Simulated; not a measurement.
# In4S8Zn2, r2SCAN: a self-consistent calculation at fixed positions

Program: an electronic-structure code (development build), plane waves with its own PAW datasets. The cell is strained, with displaced atoms. It was generated, and needn't be a real material.

## Input

Lengths are in Å, energies in eV and positions fractional. Keys for the starting density, mixing and convergence are left out.

```yaml
crystal:
  lattice:
    - [3.943019, 0.071998, 0.06316]
    - [-1.909157, 3.205977, 0.025206]
    - [0.40488, 0.420333, 25.12675]
  atoms:
    - { symbol: In, position: [0.981901, 0.014726, 0.251194] }
    - { symbol: In, position: [0.973576, 0.988743, 0.745321] }
    - { symbol: S, position: [0.311076, 0.705692, 0.19997] }
    - { symbol: S, position: [0.674307, 0.327789, 0.80148] }
    - { symbol: Zn, position: [0.296563, 0.643353, 0.596476] }
    - { symbol: Zn, position: [0.673715, 0.353833, 0.407182] }
    - { symbol: S, position: [0.348569, 0.669036, 0.935362] }
    - { symbol: S, position: [0.670567, 0.353582, 0.063048] }
    - { symbol: In, position: [0.307283, 0.649957, 0.09303] }
    - { symbol: In, position: [0.69688, 0.3582, 0.909646] }
    - { symbol: S, position: [0.316601, 0.652461, 0.690686] }
    - { symbol: S, position: [0.667917, 0.306085, 0.306601] }
    - { symbol: S, position: [0.340821, 0.67046, 0.436865] }
    - { symbol: S, position: [0.656723, 0.36742, 0.559612] }
kpoints:
  mp_grid: { grid: [5, 6, 1], shift: [0.0, 0.5, 0.5] }
magnetization:
  spin_polarized: false
scf:
  occupations: { method: fermi_dirac }
  lower_state_search: "off"
hamiltonian:
  pseudopotentials: { kind: paw }
  xc: r2scan
basis:
  ecutwfc: 500
```

## Result

- Free energy: -36352.7310 eV per cell, -2596.6236 eV per atom (its zero depends on the PAW datasets)
- Energy extrapolated to zero smearing: -36352.6624 eV per cell
- Valence electrons: 124
- k-points at the start of the run: 15
- Spin: not polarised

Electrons near each atom are the smooth valence density's integral over a sphere (radii in Å: In 1.40, S 1.32, Zn 1.40). The spheres may overlap, only waves up to 11 Å⁻¹ are summed, and the values aren't ionic charges.

| Atom | Electrons |
|---|---|
| In 1 | 11.49 |
| In 2 | 11.43 |
| S 3 | 5.41 |
| S 4 | 5.37 |
| Zn 5 | 11.27 |
| Zn 6 | 11.31 |
| S 7 | 5.64 |
| S 8 | 5.59 |
| In 9 | 11.68 |
| In 10 | 11.74 |
| S 11 | 5.39 |
| S 12 | 5.37 |
| S 13 | 5.30 |
| S 14 | 5.24 |

Long-wave Fourier components of the smooth valence density, as the integral over the cell of the density times exp(-iG·r), in electrons:

| h k l | d, Å | Re | Im |
|---|---|---|---|
| 0 0 1 | 25.106 | 0.68 | -0.08 |
| 0 0 2 | 12.553 | -7.65 | -0.70 |
| 0 0 3 | 8.369 | 2.59 | 0.25 |
| 0 0 4 | 6.277 | -4.27 | 2.11 |
| 0 0 5 | 5.021 | -1.73 | -0.94 |
| 0 0 6 | 4.184 | -58.1 | 0.56 |
| 0 0 7 | 3.587 | -0.88 | 0.69 |
| 1 0 0 | 3.422 | -8.49 | 1.66 |
| 1 0 1 | 3.411 | 1.01 | 1.59 |
| 1 0 -1 | 3.371 | 0.50 | 0.01 |
| 1 0 2 | 3.340 | -50.2 | -3.59 |
| 1 -1 0 | 3.312 | -14.2 | 0.94 |
| 1 -1 1 | 3.288 | -1.51 | 1.20 |
| 1 -1 -1 | 3.280 | -0.08 | -0.39 |

This state isn't known to be the ground state.
